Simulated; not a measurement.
# CH4, a composed functional: a self-consistent calculation at fixed positions

Program: an electronic-structure code (development build), plane waves with its own PAW datasets. The system is an isolated atom, molecule or cluster in a periodic box.

## Input

Lengths are in Å, energies in eV and positions fractional. Keys for the starting density, mixing and convergence are left out.

```yaml
crystal:
  lattice:
    - [13.218987, 0.0, 0.0]
    - [0.0, 13.196787, 0.0]
    - [0.0, 0.0, 12.890571]
  atoms:
    - { symbol: C, position: [0.502353949, 0.50778348, 0.505900384] }
    - { symbol: H, position: [0.434167904, 0.512499097, 0.549416626] }
    - { symbol: H, position: [0.502721125, 0.565101726, 0.445229298] }
    - { symbol: H, position: [0.565832096, 0.516939855, 0.554770702] }
    - { symbol: H, position: [0.507529174, 0.434898274, 0.469674105] }
kpoints:
  mp_grid: { grid: [1, 1, 1], shift: [0, 0, 0] }
magnetization:
  spin_polarized: false
scf:
  occupations: { method: fermi_dirac }
hamiltonian:
  pseudopotentials: { kind: paw }
  xc: { exchange: pbesol, correlation: pbesol, exx: { coeff: 0.134 } }
basis:
  ecutwfc: 420
```

## Result

- Free energy: -311.3767 eV per cell, -62.2753 eV per atom (its zero depends on the PAW datasets)
- Valence electrons: 8
- k-points at the start of the run: 1
- Spin: not polarised

Electrons near each atom are the smooth valence density's integral over a sphere (radii in Å: C 1.06, H 0.66). The spheres may overlap, only waves up to 11 Å⁻¹ are summed, and the values aren't ionic charges.

| Atom | Electrons |
|---|---|
| C 1 | 4.69 |
| H 2 | 0.90 |
| H 3 | 0.87 |
| H 4 | 0.91 |
| H 5 | 0.89 |

Long-wave Fourier components of the smooth valence density, as its integral over the cell times exp(-iG·r), in electrons:

| h k l | d, Å | Re | Im |
|---|---|---|---|
| 1 0 0 | 13.219 | -7.64 | 0.12 |
| 0 1 0 | 13.197 | -7.63 | 0.37 |
| 0 0 1 | 12.891 | -7.61 | 0.26 |
| 1 1 0 | 9.339 | 7.29 | -0.46 |
| 1 -1 0 | 9.339 | 7.29 | 0.24 |
| 1 0 1 | 9.229 | 7.28 | -0.32 |
| 1 0 -1 | 9.229 | 7.28 | 0.10 |
| 0 1 1 | 9.221 | 7.26 | -0.62 |
| 0 1 -1 | 9.221 | 7.28 | -0.06 |
| 1 1 1 | 7.563 | -6.94 | 0.65 |
| 1 1 -1 | 7.563 | -6.95 | 0.19 |
| 1 -1 1 | 7.563 | -6.95 | 0.02 |
| 1 -1 -1 | 7.563 | -6.94 | -0.45 |
| 2 0 0 | 6.609 | 6.67 | -0.22 |

This state isn't known to be the ground state.
